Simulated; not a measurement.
# ErPt2Si2, PBE: a self-consistent calculation at fixed positions

Program: an electronic-structure code (development build), plane waves with its own PAW datasets. The cell is a known structure type with other elements put in, then strained and with its atoms displaced. It was generated, and needn't be a real material.

## Input

Lengths are in Å, energies in eV and positions fractional. Keys for the starting density, mixing and convergence are left out.

```yaml
crystal:
  lattice:
    - [-0.005364, 4.045903, -0.000746]
    - [4.022742, -0.005364, -0.020085]
    - [2.033845, 2.021204, -5.064743]
  atoms:
    - { symbol: Er, position: [0.973827, 0.018472, 0.016761] }
    - { symbol: Pt, position: [0.73636, 0.22681, 0.497537] }
    - { symbol: Pt, position: [0.257437, 0.720041, 0.518981] }
    - { symbol: Si, position: [0.338039, 0.293478, 0.258498] }
    - { symbol: Si, position: [0.632757, 0.61784, 0.75761] }
kpoints:
  mp_grid: { grid: [5, 5, 4], shift: [0.5, 0.5, 0.5] }
magnetization:
  spin_polarized: true
scf:
  occupations: { method: fermi_dirac }
hamiltonian:
  pseudopotentials: { kind: paw }
  xc: pbe
basis:
  ecutwfc: 420
```

## Result

- Free energy: -38408.8604 eV per cell, -7681.7721 eV per atom (its zero depends on the PAW datasets)
- Energy extrapolated to zero smearing: -38408.7690 eV per cell
- Valence electrons: 66
- k-points at the start of the run: 50
- Spin: collinear
- Total spin moment of the cell: about 2.5 μB

Electrons near each atom are the smooth valence density's integral over a sphere (radii in Å: Er 1.40, Pt 1.40, Si 1.40). The spheres may overlap, only waves up to 11 Å⁻¹ are summed, and the values aren't ionic charges. The spin moments are the program's own, from other spheres that don't overlap.

| Atom | Electrons | Spin moment, μB |
|---|---|---|
| Er 1 | 19.99 | 2.55 |
| Pt 2 | 17.42 | 0.00 |
| Pt 3 | 17.46 | 0.00 |
| Si 4 | 4.15 | 0.00 |
| Si 5 | 4.03 | 0.00 |

Long-wave Fourier components of the smooth valence density, as its integral over the cell times exp(-iG·r), in electrons:

| h k l | d, Å | Re | Im |
|---|---|---|---|
| 0 0 1 | 5.054 | -11.3 | -0.41 |
| 1 0 1 | 3.757 | 17.0 | 0.75 |
| 1 0 0 | 3.756 | 12.4 | 2.47 |
| 0 1 1 | 3.750 | 11.9 | -4.49 |
| 0 1 0 | 3.725 | 14.0 | -2.54 |
| 1 -1 0 | 2.856 | -5.21 | 6.57 |
| 1 1 1 | 2.849 | -4.85 | -2.98 |
| 0 1 2 | 2.596 | 15.1 | -3.94 |
| 1 0 2 | 2.590 | 10.1 | -0.29 |
| 1 0 -1 | 2.589 | 13.5 | 3.62 |
| 0 1 -1 | 2.570 | 15.5 | 0.55 |
| 0 0 2 | 2.527 | 29.0 | -4.40 |
| 1 -1 -1 | 2.494 | 29.4 | 3.03 |
| 1 1 2 | 2.490 | 30.2 | -0.50 |

This state isn't known to be the ground state. An open f shell has many self-consistent states, and a run often ends in a higher one.
